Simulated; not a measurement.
# BiAuN3O6, PBEsol with spin-orbit coupling: a self-consistent calculation at fixed positions

Program: an electronic-structure code (development build), plane waves with its own PAW datasets. The cell is a known structure type with other elements put in, at an estimated volume. It was generated, and needn't be a real material.

## Input

Lengths are in Å, energies in eV and positions fractional. Keys for the starting density, mixing and convergence are left out.

```yaml
crystal:
  lattice:
    - [5.362543, 0.0, 0.0]
    - [0.0, 5.362543, 0.0]
    - [0.0, 0.0, 5.362543]
  atoms:
    - { symbol: Bi, position: [0.0, 0.0, 0.0] }
    - { symbol: Au, position: [0.5, 0.5, 0.5] }
    - { symbol: "N", position: [0.0, 0.5, 0.5] }
    - { symbol: "N", position: [0.5, 0.0, 0.5] }
    - { symbol: "N", position: [0.5, 0.5, 0.0] }
    - { symbol: O, position: [0.0, 0.24, 0.5] }
    - { symbol: O, position: [0.0, 0.76, 0.5] }
    - { symbol: O, position: [0.5, 0.0, 0.24] }
    - { symbol: O, position: [0.5, 0.0, 0.76] }
    - { symbol: O, position: [0.24, 0.5, 0.0] }
    - { symbol: O, position: [0.76, 0.5, 0.0] }
kpoints:
  mp_grid: { grid: [4, 4, 4], shift: [0.0, 0.0, 0.0] }
magnetization:
  noncollinear: true
  spin_orbit: true
scf:
  occupations: { method: fermi_dirac }
hamiltonian:
  pseudopotentials: { kind: paw_fr }
  xc: pbesol
basis:
  ecutwfc: 420
```

## Result

- Free energy: -29800.5284 eV per cell, -2709.1389 eV per atom (its zero depends on the PAW datasets)
- Energy extrapolated to zero smearing: -29800.3475 eV per cell
- Valence electrons: 85
- k-points at the start of the run: 11
- Spin: spinor wavefunctions, with every site's spin moment under 0.01 μB

Electrons near each atom are the smooth valence density's integral over a sphere (radii in Å: Bi 1.40, Au 1.40, N 1.02, O 0.95). The spheres may overlap, only waves up to 11 Å⁻¹ are summed, and the values aren't ionic charges.

| Atom | Electrons |
|---|---|
| Bi 1 | 12.55 |
| Au 2 | 17.57 |
| N 3 | 5.09 |
| N 4 | 5.09 |
| N 5 | 5.09 |
| O 6 | 5.54 |
| O 7 | 5.54 |
| O 8 | 5.54 |
| O 9 | 5.54 |
| O 10 | 5.54 |
| O 11 | 5.54 |

Long-wave Fourier components of the smooth valence density, as its integral over the cell times exp(-iG·r), in electrons:

| h k l | d, Å | Re | Im |
|---|---|---|---|
| 0 0 1 | 5.362 | -7.89 | 0.00 |
| 0 1 0 | 5.362 | -7.89 | 0.00 |
| 1 0 0 | 5.362 | -7.89 | 0.00 |
| 0 1 1 | 3.792 | 10.2 | 0.00 |
| 0 1 -1 | 3.792 | 10.2 | 0.00 |
| 1 0 1 | 3.792 | 10.2 | 0.00 |
| 1 0 -1 | 3.792 | 10.2 | 0.00 |
| 1 1 0 | 3.792 | 10.2 | 0.00 |
| 1 -1 0 | 3.792 | 10.2 | 0.00 |
| 1 1 1 | 3.096 | 3.86 | 0.00 |
| 1 1 -1 | 3.096 | 3.86 | 0.00 |
| 1 -1 1 | 3.096 | 3.86 | 0.00 |
| 1 -1 -1 | 3.096 | 3.86 | 0.00 |
| 0 0 2 | 2.681 | 33.4 | 0.00 |

A later search on this cell and these settings reached a lower state, so the state above isn't the ground state.
